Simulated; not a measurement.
# Se8La4Cu4, PBE: a self-consistent calculation at fixed positions

Program: an electronic-structure code (development build), plane waves with its own PAW datasets. The cell is strained, with displaced atoms. It was generated, and needn't be a real material.

## Input

Lengths are in Å, energies in eV and positions fractional. Keys for the starting density, mixing and convergence are left out.

```yaml
crystal:
  lattice:
    - [6.896314, -0.011229, -0.015035]
    - [-0.012494, 7.672334, 0.036782]
    - [-0.976772, 0.036215, 7.220052]
  atoms:
    - { symbol: Se, position: [0.585662, 0.295142, 0.965769] }
    - { symbol: Se, position: [0.428038, 0.789798, 0.521184] }
    - { symbol: Se, position: [0.429032, 0.71272, 0.988642] }
    - { symbol: Se, position: [0.544421, 0.207033, 0.489004] }
    - { symbol: La, position: [0.305624, 0.021346, 0.194024] }
    - { symbol: La, position: [0.666702, 0.539211, 0.268712] }
    - { symbol: La, position: [0.724298, 0.962553, 0.81152] }
    - { symbol: La, position: [0.310294, 0.497762, 0.677752] }
    - { symbol: Se, position: [0.096453, 0.383797, 0.253646] }
    - { symbol: Se, position: [0.889522, 0.909873, 0.231025] }
    - { symbol: Se, position: [0.904634, 0.608873, 0.719608] }
    - { symbol: Se, position: [0.112372, 0.17525, 0.785201] }
    - { symbol: Cu, position: [0.036916, 0.642973, 0.066622] }
    - { symbol: Cu, position: [0.915411, 0.19485, 0.426768] }
    - { symbol: Cu, position: [0.894666, 0.329165, 0.945426] }
    - { symbol: Cu, position: [0.059481, 0.835244, 0.539565] }
kpoints:
  mp_grid: { grid: [3, 3, 3], shift: [0.5, 0.5, 0.0] }
magnetization:
  spin_polarized: false
scf:
  occupations: { method: fermi_dirac }
  lower_state_search: "off"
hamiltonian:
  pseudopotentials: { kind: paw }
  xc: pbe
basis:
  ecutwfc: 420
```

## Result

- Free energy: -95272.8779 eV per cell, -5954.5549 eV per atom (its zero depends on the PAW datasets)
- Energy extrapolated to zero smearing: -95272.8771 eV per cell
- Valence electrons: 248
- k-points at the start of the run: 14
- Spin: not polarised

Electrons near each atom are the smooth valence density's integral over a sphere (radii in Å: Se 1.40, La 1.40, Cu 1.40). The spheres may overlap, only waves up to 11 Å⁻¹ are summed, and the values aren't ionic charges.

| Atom | Electrons |
|---|---|
| Se 1 | 15.29 |
| Se 2 | 15.21 |
| Se 3 | 15.17 |
| Se 4 | 15.09 |
| La 5 | 8.15 |
| La 6 | 8.19 |
| La 7 | 8.17 |
| La 8 | 8.28 |
| Se 9 | 15.15 |
| Se 10 | 15.10 |
| Se 11 | 15.11 |
| Se 12 | 15.08 |
| Cu 13 | 18.40 |
| Cu 14 | 18.36 |
| Cu 15 | 18.84 |
| Cu 16 | 18.40 |

Long-wave Fourier components of the smooth valence density, as the integral over the cell of the density times exp(-iG·r), in electrons:

| h k l | d, Å | Re | Im |
|---|---|---|---|
| 0 1 0 | 7.672 | -7.94 | -5.87 |
| 0 0 1 | 7.218 | 2.94 | -1.03 |
| 1 0 0 | 6.832 | 45.1 | 7.88 |
| 1 0 -1 | 5.338 | 0.76 | 15.3 |
| 0 1 1 | 5.282 | -31.1 | -9.69 |
| 0 1 -1 | 5.232 | -30.9 | 0.70 |
| 1 -1 0 | 5.107 | -26.0 | 4.03 |
| 1 1 0 | 5.097 | 15.9 | -3.62 |
| 1 0 1 | 4.655 | 3.78 | 1.01 |
| 1 -1 -1 | 4.399 | -18.1 | 2.91 |
| 1 1 -1 | 4.364 | -19.1 | -5.46 |
| 1 1 1 | 3.989 | -6.53 | -8.41 |
| 1 -1 1 | 3.971 | -7.49 | 0.00 |
| 0 2 0 | 3.836 | -53.0 | 2.19 |

This state isn't known to be the ground state.
